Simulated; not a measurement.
# Na2O8V2Ca2, PBEsol: a self-consistent calculation at fixed positions

Program: an electronic-structure code (development build), plane waves with its own PAW datasets. The cell is strained, with displaced atoms. It was generated, and needn't be a real material.

## Input

Lengths are in Å, energies in eV and positions fractional. Keys for the starting density, mixing and convergence are left out.

```yaml
crystal:
  lattice:
    - [2.9032053, 4.60060172, -0.06098633]
    - [2.94981686, -4.63011482, -0.01726483]
    - [0.09512991, 0.03365445, -7.12918632]
  atoms:
    - { symbol: Na, position: [0.49874648, 0.49996832, 0.00123009] }
    - { symbol: Na, position: [0.50196247, 0.50461623, 0.49888855] }
    - { symbol: O, position: [0.24430662, 0.75484035, 0.4479663] }
    - { symbol: O, position: [0.75246927, 0.25621983, 0.94524738] }
    - { symbol: O, position: [0.75063251, 0.26009668, 0.56094966] }
    - { symbol: O, position: [0.25985834, 0.7579394, 0.0576967] }
    - { symbol: O, position: [0.71280192, 0.82509756, 0.7460143] }
    - { symbol: O, position: [0.28455567, 0.17127415, 0.24929989] }
    - { symbol: O, position: [0.81853012, 0.7025699, 0.2527725] }
    - { symbol: O, position: [0.17162856, 0.287874, 0.74270722] }
    - { symbol: V, position: [0.84651615, 0.1532449, 0.75601865] }
    - { symbol: V, position: [0.14019364, 0.84698434, 0.24672192] }
    - { symbol: Ca, position: [0.16738702, 0.83217336, 0.75604719] }
    - { symbol: Ca, position: [0.82853356, 0.16875179, 0.25273575] }
kpoints:
  mp_grid: { grid: [4, 4, 3], shift: [0.0, 0.0, 0.5] }
magnetization:
  spin_polarized: false
scf:
  occupations: { method: fermi_dirac }
  lower_state_search: "off"
hamiltonian:
  pseudopotentials: { kind: paw }
  xc: pbesol
basis:
  ecutwfc: 420
```

## Result

- Free energy: -16810.3548 eV per cell, -1200.7396 eV per atom (its zero depends on the PAW datasets)
- Energy extrapolated to zero smearing: -16810.3548 eV per cell
- Valence electrons: 112
- k-points at the start of the run: 26
- Spin: not polarised

Electrons near each atom are the smooth valence density's integral over a sphere (radii in Å: Na 1.40, O 0.95, V 1.40, Ca 1.40). The spheres may overlap, only waves up to 11 Å⁻¹ are summed, and the values aren't ionic charges.

| Atom | Electrons |
|---|---|
| Na 1 | 8.39 |
| Na 2 | 8.41 |
| O 3 | 5.71 |
| O 4 | 5.80 |
| O 5 | 5.73 |
| O 6 | 5.77 |
| O 7 | 5.78 |
| O 8 | 5.80 |
| O 9 | 5.84 |
| O 10 | 5.81 |
| V 11 | 16.21 |
| V 12 | 16.19 |
| Ca 13 | 8.46 |
| Ca 14 | 8.43 |

Long-wave Fourier components of the smooth valence density, as its integral over the cell times exp(-iG·r), in electrons:

| h k l | d, Å | Re | Im |
|---|---|---|---|
| 0 0 1 | 7.127 | 0.33 | 0.09 |
| 0 1 0 | 4.965 | 6.02 | 0.19 |
| 1 0 0 | 4.919 | 6.86 | 0.79 |
| 1 -1 0 | 4.615 | -4.17 | -0.98 |
| 0 1 1 | 4.108 | 12.8 | -0.17 |
| 1 0 1 | 4.102 | -11.8 | -0.30 |
| 0 1 -1 | 4.041 | -11.4 | -0.15 |
| 1 0 -1 | 3.997 | 11.4 | -0.13 |
| 1 -1 1 | 3.891 | -20.8 | -0.72 |
| 1 -1 -1 | 3.857 | 19.6 | 0.98 |
| 0 0 2 | 3.563 | -21.2 | -0.16 |
| 1 1 0 | 2.926 | 40.8 | -1.18 |
| 1 0 2 | 2.925 | -31.2 | -0.08 |
| 0 1 2 | 2.919 | -29.5 | 0.84 |

This state isn't known to be the ground state.
